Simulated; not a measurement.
# PrRhRuAl5, PBE: a self-consistent calculation at fixed positions

Program: an electronic-structure code (development build), plane waves with its own PAW datasets. The cell is a crystal's, with a point defect. It was generated, and needn't be a real material.

## Input

Lengths are in Å, energies in eV and positions fractional. Keys for the starting density, mixing and convergence are left out.

```yaml
crystal:
  lattice:
    - [-0.011883, 0.015376, 4.108456]
    - [3.628171, -4.953445, 2.025349]
    - [3.604241, 4.927216, -2.046225]
  atoms:
    - { symbol: Pr, position: [0.984546, 0.01373, 0.008075] }
    - { symbol: Rh, position: [0.765769, 0.738812, 0.272102] }
    - { symbol: Ru, position: [0.220098, 0.272325, 0.736247] }
    - { symbol: Al, position: [0.355826, 0.844081, 0.53277] }
    - { symbol: Al, position: [0.659113, 0.152596, 0.453857] }
    - { symbol: Al, position: [0.662766, 0.521963, 0.849512] }
    - { symbol: Al, position: [0.330941, 0.466618, 0.142366] }
    - { symbol: Al, position: [0.994986, 0.494451, 0.499988] }
kpoints:
  mp_grid: { grid: [5, 3, 3], shift: [0.5, 0.5, 0.5] }
magnetization:
  spin_polarized: false
scf:
  occupations: { method: fermi_dirac }
  lower_state_search: "off"
hamiltonian:
  pseudopotentials: { kind: paw }
  xc: pbe
basis:
  ecutwfc: 420
```

## Result

- Free energy: -21907.9345 eV per cell, -2738.4918 eV per atom (its zero depends on the PAW datasets)
- Energy extrapolated to zero smearing: -21907.6760 eV per cell
- Valence electrons: 61
- k-points at the start of the run: 23
- Spin: not polarised

Electrons near each atom are the smooth valence density's integral over a sphere (radii in Å: Pr 1.40, Rh 1.40, Ru 1.40, Al 1.40). The spheres may overlap, only waves up to 11 Å⁻¹ are summed, and the values aren't ionic charges.

| Atom | Electrons |
|---|---|
| Pr 1 | 10.33 |
| Rh 2 | 16.59 |
| Ru 3 | 15.52 |
| Al 4 | 2.24 |
| Al 5 | 2.27 |
| Al 6 | 2.31 |
| Al 7 | 2.33 |
| Al 8 | 2.53 |

Long-wave Fourier components of the smooth valence density, as its integral over the cell times exp(-iG·r), in electrons:

| h k l | d, Å | Re | Im |
|---|---|---|---|
| 0 1 0 | 5.859 | 3.39 | 0.04 |
| 0 0 1 | 5.819 | 3.37 | -1.54 |
| 0 1 -1 | 4.948 | -18.8 | -0.22 |
| 1 0 0 | 3.804 | 9.52 | 1.96 |
| 1 1 -1 | 3.784 | 7.87 | -0.35 |
| 0 1 1 | 3.616 | 28.6 | -2.60 |
| 1 0 -1 | 3.581 | -16.2 | -0.73 |
| 1 1 0 | 3.563 | -16.2 | -0.15 |
| 0 2 -1 | 3.009 | 12.5 | -2.02 |
| 0 1 -2 | 2.993 | 12.3 | -0.81 |
| 0 2 0 | 2.930 | -13.2 | 0.37 |
| 1 -1 0 | 2.915 | 23.7 | 2.33 |
| 0 0 2 | 2.909 | -13.0 | 0.77 |
| 1 0 1 | 2.896 | 23.7 | 0.28 |

This state isn't known to be the ground state.
